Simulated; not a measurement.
# O12Cd2V4, PBE +U: a self-consistent calculation at fixed positions

Program: an electronic-structure code (development build), plane waves with its own PAW datasets. The cell matches entry 1527174 of the Crystallography Open Database, at 1.032 times its volume per atom.

## Input

Lengths are in Å, energies in eV and positions fractional. Keys for the starting density, mixing and convergence are left out.

```yaml
crystal:
  lattice:
    - [4.72907712, 1.80290065, 0.0]
    - [9.45815425, -3.6058013, 0.0]
    - [2.64245206, 0.0, -6.54030507]
  atoms:
    - { symbol: O, position: [0.306, 0.153, 0.5623] }
    - { symbol: O, position: [0.306, 0.653, 0.5623] }
    - { symbol: O, position: [0.694, 0.347, 0.4377] }
    - { symbol: O, position: [0.694, 0.847, 0.4377] }
    - { symbol: Cd, position: [0.0, 0.0, 0.0] }
    - { symbol: Cd, position: [0.0, 0.5, 0.0] }
    - { symbol: V, position: [0.188, 0.094, 0.3603] }
    - { symbol: V, position: [0.188, 0.594, 0.3603] }
    - { symbol: V, position: [0.812, 0.406, 0.6397] }
    - { symbol: V, position: [0.812, 0.906, 0.6397] }
    - { symbol: O, position: [0.331, 0.1655, 0.1265] }
    - { symbol: O, position: [0.331, 0.6655, 0.1265] }
    - { symbol: O, position: [0.669, 0.3345, 0.8735] }
    - { symbol: O, position: [0.669, 0.8345, 0.8735] }
    - { symbol: O, position: [0.027, 0.0135, 0.3024] }
    - { symbol: O, position: [0.027, 0.5135, 0.3024] }
    - { symbol: O, position: [0.973, 0.4865, 0.6976] }
    - { symbol: O, position: [0.973, 0.9865, 0.6976] }
kpoints:
  mp_grid: { grid: [5, 3, 3], shift: [0.5, 0.0, 0.0] }
magnetization:
  spin_polarized: false
scf:
  occupations: { method: fermi_dirac }
hamiltonian:
  pseudopotentials: { kind: paw }
  xc: pbe
  hubbard:
    projectors: all-electron-ortho-atomic
    sites: [{ species: V, l: d, u_eff: 6.54 }]
basis:
  ecutwfc: 420
```

## Result

- Free energy: -34947.4817 eV per cell, -1941.5268 eV per atom (its zero depends on the PAW datasets)
- Energy extrapolated to zero smearing: -34947.4816 eV per cell
- Valence electrons: 164
- k-points at the start of the run: 23
- Spin: not polarised

Electrons near each atom are the smooth valence density's integral over a sphere (radii in Å: O 0.95, Cd 1.40, V 1.40). The spheres may overlap, only waves up to 11 Å⁻¹ are summed, and the values aren't ionic charges.

| Atom | Electrons |
|---|---|
| O 1 | 5.77 |
| O 2 | 5.77 |
| O 3 | 5.77 |
| O 4 | 5.77 |
| Cd 5 | 18.60 |
| Cd 6 | 18.60 |
| V 7 | 13.89 |
| V 8 | 13.89 |
| V 9 | 13.89 |
| V 10 | 13.89 |
| O 11 | 5.69 |
| O 12 | 5.69 |
| O 13 | 5.69 |
| O 14 | 5.69 |
| O 15 | 5.68 |
| O 16 | 5.68 |
| O 17 | 5.68 |
| O 18 | 5.68 |

Eigenvalues of the Hubbard occupation matrices (for one spin):

- V 7 3d: 0.23 0.28 0.29 0.36 0.38
- V 8 3d: 0.23 0.28 0.29 0.36 0.38
- V 9 3d: 0.23 0.28 0.29 0.36 0.38
- V 10 3d: 0.23 0.28 0.29 0.36 0.38

Long-wave Fourier components of the smooth valence density, as its integral over the cell times exp(-iG·r), in electrons:

| h k l | d, Å | Re | Im |
|---|---|---|---|
| 0 0 1 | 6.540 | -5.50 | 0.00 |
| 1 2 1 | 4.505 | 30.7 | 0.00 |
| 1 2 0 | 4.385 | -3.20 | 0.00 |
| 0 2 0 | 3.335 | 44.5 | 0.00 |
| 1 0 0 | 3.335 | 44.5 | 0.00 |
| 1 2 2 | 3.274 | 60.7 | 0.00 |
| 0 0 2 | 3.270 | 19.9 | 0.00 |
| 0 2 1 | 3.159 | -18.2 | 0.00 |
| 1 0 1 | 3.159 | -18.2 | 0.00 |
| 1 2 -1 | 3.139 | 60.4 | 0.00 |
| 0 2 -1 | 2.813 | 41.9 | 0.00 |
| 1 0 -1 | 2.813 | 41.9 | 0.00 |
| 0 2 2 | 2.521 | 8.92 | 0.00 |
| 1 0 2 | 2.521 | 8.92 | 0.00 |

This state isn't known to be the ground state.
